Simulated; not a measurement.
# Cu2Sc2F4, a composed functional: a self-consistent calculation at fixed positions

Program: an electronic-structure code (development build), plane waves with its own PAW datasets. The cell is a known structure type with other elements put in, at an estimated volume. It was generated, and needn't be a real material.

## Input

Lengths are in Å, energies in eV and positions fractional. Keys for the starting density, mixing and convergence are left out.

```yaml
crystal:
  lattice:
    - [3.35860168, 0.0, 0.0]
    - [-1.67930084, 2.90863724, 0.0]
    - [0.0, 0.0, 11.82833435]
  atoms:
    - { symbol: Cu, position: [0.3333, 0.6667, 0.25] }
    - { symbol: Cu, position: [0.6666, 0.3333, 0.75] }
    - { symbol: Sc, position: [0.0, 0.0, 0.0] }
    - { symbol: Sc, position: [0.0, 0.0, 0.5] }
    - { symbol: F, position: [0.3333, 0.6667, 0.09] }
    - { symbol: F, position: [0.6666, 0.3333, 0.59] }
    - { symbol: F, position: [0.3333, 0.6667, 0.41] }
    - { symbol: F, position: [0.6667, 0.3334, 0.91] }
kpoints:
  mp_grid: { grid: [6, 6, 2], shift: [0.0, 0.0, 0.0] }
magnetization:
  spin_polarized: false
scf:
  occupations: { method: fermi_dirac }
  lower_state_search: "off"
hamiltonian:
  pseudopotentials: { kind: paw }
  xc: { exchange: pbe, correlation: pbe }
basis:
  ecutwfc: 420
```

## Result

- Free energy: -20756.9052 eV per cell, -2594.6132 eV per atom (its zero depends on the PAW datasets)
- Energy extrapolated to zero smearing: -20756.7667 eV per cell
- Valence electrons: 88
- k-points at the start of the run: 40
- Spin: not polarised

Electrons near each atom are the smooth valence density's integral over a sphere (radii in Å: Cu 1.40, Sc 1.40, F 0.96). The spheres may overlap, only waves up to 11 Å⁻¹ are summed, and the values aren't ionic charges.

| Atom | Electrons |
|---|---|
| Cu 1 | 18.62 |
| Cu 2 | 18.63 |
| Sc 3 | 9.73 |
| Sc 4 | 9.73 |
| F 5 | 6.77 |
| F 6 | 6.77 |
| F 7 | 6.77 |
| F 8 | 6.77 |

Long-wave Fourier components of the smooth valence density, as its integral over the cell times exp(-iG·r), in electrons:

| h k l | d, Å | Re | Im |
|---|---|---|---|
| 0 0 2 | 5.914 | -5.89 | 0.00 |
| 0 0 4 | 2.957 | 28.2 | 0.00 |
| 0 1 0 | 2.909 | -12.6 | 0.00 |
| 1 0 0 | 2.909 | -12.6 | -0.01 |
| 1 -1 0 | 2.909 | -12.6 | -0.01 |
| 0 1 1 | 2.825 | 34.2 | 0.00 |
| 0 1 -1 | 2.825 | -34.2 | 0.00 |
| 1 0 1 | 2.825 | -34.2 | -0.01 |
| 1 0 -1 | 2.825 | 34.2 | 0.01 |
| 1 -1 1 | 2.825 | 34.2 | 0.01 |
| 1 -1 -1 | 2.825 | -34.2 | -0.01 |
| 0 1 2 | 2.610 | 20.5 | 0.00 |
| 0 1 -2 | 2.610 | 20.5 | 0.00 |
| 1 0 2 | 2.610 | 20.5 | 0.01 |

This state isn't known to be the ground state.
